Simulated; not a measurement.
# SmPd2In, PBE with spin-orbit coupling: a self-consistent calculation at fixed positions

Program: an electronic-structure code (development build), plane waves with its own PAW datasets. The cell is a known structure type with other elements put in, at an estimated volume. It was generated, and needn't be a real material.

## Input

Lengths are in Å, energies in eV and positions fractional. Keys for the starting density, mixing and convergence are left out.

```yaml
crystal:
  lattice:
    - [0.0, 3.45120102, 3.45120102]
    - [3.45120102, 0.0, 3.45120102]
    - [3.45120102, 3.45120102, 0.0]
  atoms:
    - { symbol: Sm, position: [0.5, 0.5, 0.5], spin: 5, spin_axis: [0.70711, 0.70711, 0.0] }
    - { symbol: Pd, position: [0.25, 0.25, 0.25], spin: 1, spin_axis: [0.70711, 0.70711, 0.0] }
    - { symbol: Pd, position: [0.75, 0.75, 0.75], spin: 1, spin_axis: [0.70711, 0.70711, 0.0] }
    - { symbol: In, position: [0.0, 0.0, 0.0] }
kpoints:
  mp_grid: { grid: [5, 5, 5], shift: [0.0, 0.0, 0.0] }
magnetization:
  noncollinear: true
  spin_orbit: true
scf:
  occupations: { method: fermi_dirac }
hamiltonian:
  pseudopotentials: { kind: paw_fr }
  xc: pbe
basis:
  ecutwfc: 420
```

## Result

- Free energy: -27805.3739 eV per cell, -6951.3435 eV per atom (its zero depends on the PAW datasets)
- Energy extrapolated to zero smearing: -27805.2294 eV per cell
- Valence electrons: 65
- k-points at the start of the run: 27
- Spin: spinor wavefunctions
- Total spin moment of the cell: about (4.0, 4.0, 0.0) μB

Electrons near each atom are the smooth valence density's integral over a sphere (radii in Å: Sm 1.40, Pd 1.40, In 1.40). The spheres may overlap, only waves up to 11 Å⁻¹ are summed, and the values aren't ionic charges. The spin moments are the program's own, under a smooth weight round each atom that overlaps its neighbours', so an atom can show some of a neighbour's spin and they needn't add up to the total.

| Atom | Electrons | Spin moment (x, y, z), μB |
|---|---|---|
| Sm 1 | 13.80 | 3.64, 3.64, 0.00 |
| Pd 2 | 17.24 | 0.01, 0.01, 0.00 |
| Pd 3 | 17.24 | 0.01, 0.01, 0.00 |
| In 4 | 11.47 | 0.01, 0.01, 0.00 |

Long-wave Fourier components of the smooth valence density, as the integral over the cell of the density times exp(-iG·r), in electrons:

| h k l | d, Å | Re | Im |
|---|---|---|---|
| 1 1 1 | 3.985 | -1.65 | 0.00 |
| 0 0 1 | 3.985 | -1.65 | 0.00 |
| 0 1 0 | 3.985 | -1.65 | 0.00 |
| 1 0 0 | 3.985 | -1.65 | 0.00 |
| 0 1 1 | 3.451 | -7.50 | 0.00 |
| 1 0 1 | 3.451 | -7.50 | 0.00 |
| 1 1 0 | 3.451 | -7.49 | 0.00 |
| 0 1 -1 | 2.440 | 32.2 | 0.00 |
| 1 0 -1 | 2.440 | 32.2 | 0.00 |
| 1 1 2 | 2.440 | 32.2 | 0.00 |
| 1 2 1 | 2.440 | 32.2 | 0.00 |
| 1 -1 0 | 2.440 | 32.2 | 0.00 |
| 2 1 1 | 2.440 | 32.2 | 0.00 |
| 2 2 1 | 2.081 | -0.52 | 0.00 |

This state isn't known to be the ground state. An open f shell has many self-consistent states, and a run often ends in a higher one.
